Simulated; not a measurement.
# Ge2CeCo2, HSE06: a self-consistent calculation at fixed positions

Program: an electronic-structure code (development build), plane waves with its own PAW datasets. The cell is a known structure type with other elements put in, then strained and with its atoms displaced. It was generated, and needn't be a real material.

## Input

Lengths are in Å, energies in eV and positions fractional. Keys for the starting density, mixing and convergence are left out.

```yaml
crystal:
  lattice:
    - [0.057499, 4.119846, 0.017326]
    - [4.002093, 0.057499, 0.094461]
    - [1.913152, 2.067277, -4.926903]
  atoms:
    - { symbol: Ge, position: [0.374643, 0.372603, 0.244137] }
    - { symbol: Ge, position: [0.627066, 0.606599, 0.77502] }
    - { symbol: Ce, position: [0.003605, 0.994878, 0.996224] }
    - { symbol: Co, position: [0.745239, 0.273447, 0.478758] }
    - { symbol: Co, position: [0.244534, 0.753711, 0.508619] }
kpoints:
  mp_grid: { grid: [3, 3, 2], shift: [0, 0, 0] }
magnetization:
  spin_polarized: false
scf:
  occupations: { method: fermi_dirac, width: 0.0399 }
hamiltonian:
  pseudopotentials: { kind: paw }
  xc: hse06
basis:
  ecutwfc: 420
```

## Result

The hybrid ran on the mesh above. Its free energy and density were then corrected to a 5×5×4 mesh, by adding the change that a PBE run showed between the two meshes.

- Free energy: -25419.6632 eV per cell, -5083.9326 eV per atom (its zero depends on the PAW datasets)
- Valence electrons: 74
- k-points at the start of the run: 10
- Spin: not polarised

Electrons near each atom are the smooth valence density's integral over a sphere (radii in Å: Ge 1.40, Ce 1.40, Co 1.39). The spheres may overlap, only waves up to 11 Å⁻¹ are summed, and the values aren't ionic charges.

| Atom | Electrons |
|---|---|
| Ge 1 | 13.40 |
| Ge 2 | 13.32 |
| Ce 3 | 9.27 |
| Co 4 | 16.79 |
| Co 5 | 16.80 |

Long-wave Fourier components of the smooth valence density, as its integral over the cell times exp(-iG·r), in electrons:

| h k l | d, Å | Re | Im |
|---|---|---|---|
| 0 0 1 | 4.979 | -19.7 | -1.15 |
| 1 0 0 | 3.816 | -8.95 | -0.05 |
| 1 0 1 | 3.796 | -8.04 | 1.30 |
| 0 1 0 | 3.771 | -11.6 | -0.69 |
| 0 1 1 | 3.651 | -10.8 | 0.29 |
| 1 1 1 | 2.910 | -1.84 | 0.47 |
| 1 -1 0 | 2.829 | -1.85 | -4.43 |
| 0 1 -1 | 2.615 | 17.4 | 0.90 |
| 1 0 -1 | 2.594 | 12.3 | 0.48 |
| 1 0 2 | 2.575 | 8.54 | -1.62 |
| 1 1 0 | 2.556 | 26.9 | -1.15 |
| 0 1 2 | 2.497 | 16.1 | -0.34 |
| 1 -1 1 | 2.490 | 27.7 | 3.08 |
| 0 0 2 | 2.489 | 8.12 | 3.95 |

This state isn't known to be the ground state.
